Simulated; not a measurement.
# Ho2Si4Co2, PBE: a self-consistent calculation at fixed positions

Program: an electronic-structure code (development build), plane waves with its own PAW datasets. The cell is a crystal's, with a point defect. It was generated, and needn't be a real material.

## Input

Lengths are in Å, energies in eV and positions fractional. Keys for the starting density, mixing and convergence are left out.

```yaml
crystal:
  lattice:
    - [3.969168, 0.055333, 0.009382]
    - [1.871639, -7.782439, 0.007258]
    - [-0.009291, 0.001246, -3.92843]
  atoms:
    - { symbol: Ho, position: [0.144991, 0.785727, 0.809297] }
    - { symbol: Ho, position: [0.884658, 0.242997, 0.203538] }
    - { symbol: Si, position: [0.24385, 0.49121, 0.188673] }
    - { symbol: Co, position: [0.801485, 0.494484, 0.752049] }
    - { symbol: Si, position: [0.423061, 0.111213, 0.784613] }
    - { symbol: Si, position: [0.555566, 0.879082, 0.339132] }
    - { symbol: Co, position: [0.69585, 0.62482, 0.297934] }
    - { symbol: Si, position: [0.362616, 0.34849, 0.649348] }
kpoints:
  mp_grid: { grid: [5, 3, 5], shift: [0.5, 0.5, 0.5] }
magnetization:
  spin_polarized: false
scf:
  occupations: { method: fermi_dirac, width: 0.0411 }
  lower_state_search: "off"
hamiltonian:
  pseudopotentials: { kind: paw }
  xc: pbe
basis:
  ecutwfc: 420
```

## Result

- Free energy: -35429.2187 eV per cell, -4428.6523 eV per atom (its zero depends on the PAW datasets)
- Energy extrapolated to zero smearing: -35429.0391 eV per cell
- Valence electrons: 92
- k-points at the start of the run: 38
- Spin: not polarised

Electrons near each atom are the smooth valence density's integral over a sphere (radii in Å: Ho 1.40, Si 1.40, Co 1.39). The spheres may overlap, only waves up to 11 Å⁻¹ are summed, and the values aren't ionic charges.

| Atom | Electrons |
|---|---|
| Ho 1 | 19.11 |
| Ho 2 | 19.28 |
| Si 3 | 4.12 |
| Co 4 | 17.39 |
| Si 5 | 3.82 |
| Si 6 | 3.79 |
| Co 7 | 17.66 |
| Si 8 | 4.46 |

Long-wave Fourier components of the smooth valence density, as its integral over the cell times exp(-iG·r), in electrons:

| h k l | d, Å | Re | Im |
|---|---|---|---|
| 0 1 0 | 7.808 | -22.8 | 7.64 |
| 0 0 1 | 3.928 | 5.29 | 0.20 |
| 0 2 0 | 3.904 | -14.4 | -5.61 |
| 1 0 0 | 3.872 | 16.7 | 21.1 |
| 1 1 0 | 3.820 | 11.0 | -27.5 |
| 0 1 -1 | 3.510 | 19.0 | -1.00 |
| 0 1 1 | 3.508 | -11.7 | -2.83 |
| 1 -1 0 | 3.200 | -10.4 | -16.7 |
| 1 2 0 | 3.113 | 3.11 | 18.5 |
| 0 2 -1 | 2.770 | 10.4 | -8.46 |
| 0 2 1 | 2.768 | -24.8 | 16.7 |
| 1 0 -1 | 2.764 | -9.83 | -9.88 |
| 1 0 1 | 2.752 | 24.7 | 0.66 |
| 1 1 -1 | 2.745 | 21.5 | -1.09 |

This state isn't known to be the ground state.
